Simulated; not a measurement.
# O8Cs4As2Dy2, a composed functional: a self-consistent calculation at fixed positions

Program: an electronic-structure code (development build), plane waves with its own PAW datasets. The cell is a known structure type with other elements put in, at an estimated volume. It was generated, and needn't be a real material.

## Input

Lengths are in Å, energies in eV and positions fractional. Keys for the starting density, mixing and convergence are left out.

```yaml
crystal:
  lattice:
    - [6.244032, 0.0, 0.0]
    - [3.122016, -6.404215, 0.0]
    - [0.0, 0.0, -8.581879]
  atoms:
    - { symbol: O, position: [0.3648, 0.2704, 0.3687] }
    - { symbol: O, position: [0.6352, 0.7296, 0.8687] }
    - { symbol: Cs, position: [0.3953, 0.2094, 0.0] }
    - { symbol: Cs, position: [0.6047, 0.7906, 0.5] }
    - { symbol: O, position: [0.1687, 0.6626, 0.5136] }
    - { symbol: O, position: [0.8313, 0.3374, 0.0136] }
    - { symbol: As, position: [0.3031, 0.3938, 0.5543] }
    - { symbol: As, position: [0.6969, 0.6062, 0.0543] }
    - { symbol: Dy, position: [0.7932, 0.4136, 0.7661] }
    - { symbol: Dy, position: [0.2068, 0.5864, 0.2661] }
    - { symbol: O, position: [0.1039, 0.3212, 0.6587] }
    - { symbol: O, position: [0.8961, 0.6788, 0.1587] }
    - { symbol: O, position: [0.5749, 0.3212, 0.6587] }
    - { symbol: O, position: [0.4251, 0.6788, 0.1587] }
    - { symbol: Cs, position: [0.9357, 0.1286, 0.3484] }
    - { symbol: Cs, position: [0.0643, 0.8714, 0.8484] }
kpoints:
  mp_grid: { grid: [3, 3, 2], shift: [0.0, 0.0, 0.5] }
magnetization:
  spin_polarized: false
scf:
  occupations: { method: fermi_dirac }
  lower_state_search: standard
hamiltonian:
  pseudopotentials: { kind: paw }
  xc: { exchange: r2scan, correlation: pbesol }
basis:
  ecutwfc: 500
```

## Result

- Free energy: -58338.4638 eV per cell, -3646.1540 eV per atom (its zero depends on the PAW datasets)
- Energy extrapolated to zero smearing: -58338.1221 eV per cell
- Valence electrons: 154
- k-points at the start of the run: 4
- Spin: not polarised

Electrons near each atom are the smooth valence density's integral over a sphere (radii in Å: O 0.95, Cs 1.40, As 1.40, Dy 1.40). The spheres may overlap, only waves up to 11 Å⁻¹ are summed, and the values aren't ionic charges.

| Atom | Electrons |
|---|---|
| O 1 | 5.77 |
| O 2 | 5.77 |
| Cs 3 | 6.70 |
| Cs 4 | 6.70 |
| O 5 | 5.80 |
| O 6 | 5.80 |
| As 7 | 15.93 |
| As 8 | 15.93 |
| Dy 9 | 18.60 |
| Dy 10 | 18.60 |
| O 11 | 5.84 |
| O 12 | 5.84 |
| O 13 | 5.84 |
| O 14 | 5.84 |
| Cs 15 | 6.69 |
| Cs 16 | 6.69 |

Long-wave Fourier components of the smooth valence density, as its integral over the cell times exp(-iG·r), in electrons:

| h k l | d, Å | Re | Im |
|---|---|---|---|
| 0 1 0 | 6.404 | -55.8 | 0.00 |
| 1 0 0 | 5.613 | -0.72 | 0.00 |
| 1 1 0 | 5.613 | -0.72 | 0.00 |
| 0 1 1 | 5.133 | 23.3 | 15.4 |
| 0 1 -1 | 5.133 | -23.3 | 15.4 |
| 1 0 1 | 4.697 | -23.4 | 31.8 |
| 1 0 -1 | 4.697 | 23.4 | 31.8 |
| 1 1 1 | 4.697 | 23.4 | -31.8 |
| 1 1 -1 | 4.697 | -23.4 | -31.8 |
| 0 0 2 | 4.291 | -4.55 | -9.79 |
| 0 1 2 | 3.565 | 9.36 | 18.7 |
| 0 1 -2 | 3.565 | 9.36 | -18.7 |
| 1 2 0 | 3.524 | 3.49 | 0.00 |
| 1 -1 0 | 3.524 | 3.49 | 0.00 |

This state isn't known to be the ground state.
